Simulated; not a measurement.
# SMn4, PBE: a self-consistent calculation at fixed positions

Program: an electronic-structure code (development build), plane waves with its own PAW datasets. The cell is a known structure type with other elements put in, at an estimated volume. It was generated, and needn't be a real material.

## Input

Lengths are in Å, energies in eV and positions fractional. Keys for the starting density, mixing and convergence are left out.

```yaml
crystal:
  lattice:
    - [4.202644, 0.0, 0.0]
    - [0.0, 4.202644, 0.0]
    - [0.0, 0.0, 4.202644]
  atoms:
    - { symbol: S, position: [0.0, 0.0, 0.0] }
    - { symbol: Mn, position: [0.5, 0.5, 0.5] }
    - { symbol: Mn, position: [0.0, 0.5, 0.5] }
    - { symbol: Mn, position: [0.5, 0.0, 0.5] }
    - { symbol: Mn, position: [0.5, 0.5, 0.0] }
kpoints:
  mp_grid: { grid: [4, 4, 4], shift: [0.5, 0.5, 0.5] }
magnetization:
  spin_polarized: false
scf:
  occupations: { method: fermi_dirac }
  lower_state_search: "off"
hamiltonian:
  pseudopotentials: { kind: paw }
  xc: pbe
basis:
  ecutwfc: 420
```

## Result

- Free energy: -16490.4489 eV per cell, -3298.0898 eV per atom (its zero depends on the PAW datasets)
- Energy extrapolated to zero smearing: -16490.2446 eV per cell
- Valence electrons: 66
- k-points at the start of the run: 4
- Spin: not polarised

Electrons near each atom are the smooth valence density's integral over a sphere (radii in Å: S 1.32, Mn 1.40). The spheres may overlap, only waves up to 11 Å⁻¹ are summed, and the values aren't ionic charges.

| Atom | Electrons |
|---|---|
| S 1 | 4.97 |
| Mn 2 | 16.32 |
| Mn 3 | 14.75 |
| Mn 4 | 14.75 |
| Mn 5 | 14.75 |

Long-wave Fourier components of the smooth valence density, as its integral over the cell times exp(-iG·r), in electrons:

| h k l | d, Å | Re | Im |
|---|---|---|---|
| 0 0 1 | 4.203 | -20.7 | 0.00 |
| 0 1 0 | 4.203 | -20.7 | 0.00 |
| 1 0 0 | 4.203 | -20.7 | 0.00 |
| 0 1 1 | 2.972 | 2.60 | 0.00 |
| 0 1 -1 | 2.972 | 2.60 | 0.00 |
| 1 0 1 | 2.972 | 2.60 | 0.00 |
| 1 0 -1 | 2.972 | 2.60 | 0.00 |
| 1 1 0 | 2.972 | 2.60 | 0.00 |
| 1 -1 0 | 2.972 | 2.60 | 0.00 |
| 1 1 1 | 2.426 | 19.4 | 0.00 |
| 1 1 -1 | 2.426 | 19.4 | 0.00 |
| 1 -1 1 | 2.426 | 19.4 | 0.00 |
| 1 -1 -1 | 2.426 | 19.4 | 0.00 |
| 0 0 2 | 2.101 | 32.4 | 0.00 |

This state isn't known to be the ground state.
